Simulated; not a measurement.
# Fe2V4O8, PBE: a self-consistent calculation at fixed positions

Program: an electronic-structure code (development build), plane waves with its own PAW datasets. The cell matches entry 9012329 of the Crystallography Open Database, at 1.046 times its volume per atom.

## Input

Lengths are in Å, energies in eV and positions fractional. Keys for the starting density, mixing and convergence are left out.

```yaml
crystal:
  lattice:
    - [0.0, 4.289969, 4.289969]
    - [4.289969, 0.0, 4.289969]
    - [4.289969, 4.289969, 0.0]
  atoms:
    - { symbol: Fe, position: [0.0, 0.0, 0.0] }
    - { symbol: Fe, position: [0.25, 0.25, 0.25] }
    - { symbol: V, position: [0.625, 0.625, 0.625] }
    - { symbol: V, position: [0.125, 0.625, 0.625] }
    - { symbol: V, position: [0.625, 0.625, 0.125] }
    - { symbol: V, position: [0.625, 0.125, 0.625] }
    - { symbol: O, position: [0.386, 0.386, 0.386] }
    - { symbol: O, position: [0.408, 0.864, 0.864] }
    - { symbol: O, position: [0.386, 0.386, 0.842] }
    - { symbol: O, position: [0.864, 0.408, 0.864] }
    - { symbol: O, position: [0.842, 0.386, 0.386] }
    - { symbol: O, position: [0.864, 0.864, 0.864] }
    - { symbol: O, position: [0.386, 0.842, 0.386] }
    - { symbol: O, position: [0.864, 0.864, 0.408] }
kpoints:
  mp_grid: { grid: [4, 4, 4], shift: [0.0, 0.0, 0.0] }
magnetization:
  spin_polarized: false
scf:
  occupations: { method: fermi_dirac }
  lower_state_search: "off"
hamiltonian:
  pseudopotentials: { kind: paw }
  xc: pbe
basis:
  ecutwfc: 420
```

## Result

- Free energy: -25152.5698 eV per cell, -1796.6121 eV per atom (its zero depends on the PAW datasets)
- Energy extrapolated to zero smearing: -25152.1910 eV per cell
- Valence electrons: 132
- k-points at the start of the run: 8
- Spin: not polarised

Electrons near each atom are the smooth valence density's integral over a sphere (radii in Å: Fe 1.40, V 1.40, O 0.95). The spheres may overlap, only waves up to 11 Å⁻¹ are summed, and the values aren't ionic charges.

| Atom | Electrons |
|---|---|
| Fe 1 | 15.64 |
| Fe 2 | 15.64 |
| V 3 | 12.61 |
| V 4 | 12.61 |
| V 5 | 12.61 |
| V 6 | 12.61 |
| O 7 | 5.68 |
| O 8 | 5.68 |
| O 9 | 5.68 |
| O 10 | 5.68 |
| O 11 | 5.68 |
| O 12 | 5.68 |
| O 13 | 5.68 |
| O 14 | 5.68 |

Long-wave Fourier components of the smooth valence density, as its integral over the cell times exp(-iG·r), in electrons:

| h k l | d, Å | Re | Im |
|---|---|---|---|
| 0 0 1 | 4.954 | -4.39 | 4.39 |
| 0 1 0 | 4.954 | -4.39 | 4.39 |
| 1 0 0 | 4.954 | -4.39 | 4.39 |
| 1 1 1 | 4.954 | -4.39 | -4.39 |
| 0 1 -1 | 3.034 | 23.6 | 0.00 |
| 1 0 -1 | 3.034 | 23.6 | 0.00 |
| 1 1 2 | 3.034 | 23.6 | 0.00 |
| 1 2 1 | 3.034 | 23.6 | 0.00 |
| 1 -1 0 | 3.034 | 23.6 | 0.00 |
| 2 1 1 | 3.034 | 23.6 | 0.00 |
| 0 1 2 | 2.587 | 20.1 | 20.1 |
| 0 2 1 | 2.587 | 20.1 | 20.1 |
| 1 0 2 | 2.587 | 20.1 | 20.1 |
| 1 1 -1 | 2.587 | 20.1 | -20.1 |

This state isn't known to be the ground state.
